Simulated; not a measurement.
# Se4Li2Nb2, PBE: a self-consistent calculation at fixed positions

Program: an electronic-structure code (development build), plane waves with its own PAW datasets. The cell is a known structure type with other elements put in, then strained and with its atoms displaced. It was generated, and needn't be a real material.

## Input

Lengths are in Å, energies in eV and positions fractional. Keys for the starting density, mixing and convergence are left out.

```yaml
crystal:
  lattice:
    - [1.82564, 3.128453, -0.068957]
    - [-1.751394, 3.085587, 0.027697]
    - [-0.37431, -0.092253, 13.375187]
  atoms:
    - { symbol: Se, position: [0.30786, 0.296666, 0.13431] }
    - { symbol: Se, position: [0.677764, 0.655031, 0.629668] }
    - { symbol: Se, position: [0.303476, 0.397682, 0.364653] }
    - { symbol: Se, position: [0.670518, 0.653237, 0.858257] }
    - { symbol: Li, position: [0.973863, 0.057855, 0.00556] }
    - { symbol: Li, position: [0.080238, 0.956171, 0.495855] }
    - { symbol: Nb, position: [0.056212, 0.977265, 0.252572] }
    - { symbol: Nb, position: [0.044259, 0.997087, 0.756572] }
kpoints:
  mp_grid: { grid: [6, 6, 2], shift: [0.5, 0.5, 0.0] }
magnetization:
  spin_polarized: false
scf:
  occupations: { method: methfessel_paxton, width: 0.0375 }
  lower_state_search: "off"
hamiltonian:
  pseudopotentials: { kind: paw }
  xc: pbe
basis:
  ecutwfc: 420
```

## Result

- Free energy: -31396.6850 eV per cell, -3924.5856 eV per atom (its zero depends on the PAW datasets)
- Energy extrapolated to zero smearing: -31396.6850 eV per cell
- Valence electrons: 96
- k-points at the start of the run: 36
- Spin: not polarised

Electrons near each atom are the smooth valence density's integral over a sphere (radii in Å: Se 1.40, Li 1.40, Nb 1.40). The spheres may overlap, only waves up to 11 Å⁻¹ are summed, and the values aren't ionic charges.

| Atom | Electrons |
|---|---|
| Se 1 | 15.30 |
| Se 2 | 15.18 |
| Se 3 | 15.42 |
| Se 4 | 15.46 |
| Li 5 | 2.68 |
| Li 6 | 2.72 |
| Nb 7 | 11.59 |
| Nb 8 | 11.54 |

Long-wave Fourier components of the smooth valence density, as its integral over the cell times exp(-iG·r), in electrons:

| h k l | d, Å | Re | Im |
|---|---|---|---|
| 0 0 1 | 13.359 | -0.51 | -0.08 |
| 0 0 2 | 6.680 | -24.7 | 0.90 |
| 0 0 3 | 4.453 | -2.22 | -0.79 |
| 0 0 4 | 3.340 | -26.0 | -5.49 |
| 1 0 0 | 3.128 | -0.97 | -6.18 |
| 1 1 0 | 3.106 | -5.38 | -6.31 |
| 1 0 -1 | 3.083 | 31.2 | 2.45 |
| 0 1 0 | 3.066 | -7.26 | 1.98 |
| 1 1 -1 | 3.034 | -30.5 | -3.16 |
| 1 1 1 | 3.017 | 24.9 | -1.10 |
| 0 1 1 | 3.015 | -21.4 | -4.81 |
| 1 0 1 | 3.010 | -30.3 | -1.41 |
| 0 1 -1 | 2.962 | 29.2 | -3.91 |
| 1 0 -2 | 2.894 | -7.54 | 2.81 |

This state isn't known to be the ground state.
